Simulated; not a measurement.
# Ir2Na2, PBE: a self-consistent calculation at fixed positions

Program: an electronic-structure code (development build), plane waves with its own PAW datasets. The cell is a known structure type with other elements put in, then strained and with its atoms displaced. It was generated, and needn't be a real material.

## Input

Lengths are in Å, energies in eV and positions fractional. Keys for the starting density, mixing and convergence are left out.

```yaml
crystal:
  lattice:
    - [4.797183, 0.005872, 0.013032]
    - [0.003641, 2.985465, -0.023546]
    - [0.014083, -0.041043, 4.977451]
  atoms:
    - { symbol: Ir, position: [0.255439, 0.533618, 0.631461] }
    - { symbol: Ir, position: [0.701077, 0.573298, 0.306592] }
    - { symbol: Na, position: [0.251871, 0.972316, 0.19163] }
    - { symbol: Na, position: [0.757416, 0.07079, 0.815475] }
kpoints:
  mp_grid: { grid: [4, 6, 4], shift: [0.5, 0.5, 0.0] }
magnetization:
  spin_polarized: false
scf:
  occupations: { method: fermi_dirac }
  lower_state_search: "off"
hamiltonian:
  pseudopotentials: { kind: paw }
  xc: pbe
basis:
  ecutwfc: 420
```

## Result

- Free energy: -26839.6978 eV per cell, -6709.9245 eV per atom (its zero depends on the PAW datasets)
- Energy extrapolated to zero smearing: -26839.6045 eV per cell
- Valence electrons: 52
- k-points at the start of the run: 48
- Spin: not polarised

Electrons near each atom are the smooth valence density's integral over a sphere (radii in Å: Ir 1.40, Na 1.40). The spheres may overlap, only waves up to 11 Å⁻¹ are summed, and the values aren't ionic charges.

| Atom | Electrons |
|---|---|
| Ir 1 | 15.69 |
| Ir 2 | 15.71 |
| Na 3 | 8.75 |
| Na 4 | 8.57 |

Long-wave Fourier components of the smooth valence density, as its integral over the cell times exp(-iG·r), in electrons:

| h k l | d, Å | Re | Im |
|---|---|---|---|
| 0 0 1 | 4.977 | -8.29 | -2.95 |
| 1 0 0 | 4.797 | -4.36 | -0.64 |
| 1 0 1 | 3.464 | 6.77 | 7.47 |
| 1 0 -1 | 3.444 | -3.76 | 0.90 |
| 0 1 0 | 2.985 | -5.93 | 4.75 |
| 0 1 -1 | 2.578 | 6.99 | -3.67 |
| 0 1 1 | 2.542 | 18.0 | -2.68 |
| 1 1 0 | 2.537 | 4.71 | -0.81 |
| 1 -1 0 | 2.532 | 0.77 | 1.83 |
| 0 0 2 | 2.489 | -15.3 | -2.32 |
| 2 0 0 | 2.399 | -25.8 | -3.20 |
| 1 -1 1 | 2.272 | -22.2 | -9.41 |
| 1 1 -1 | 2.270 | 22.2 | -6.11 |
| 1 1 1 | 2.251 | -20.7 | 1.67 |

This state isn't known to be the ground state.
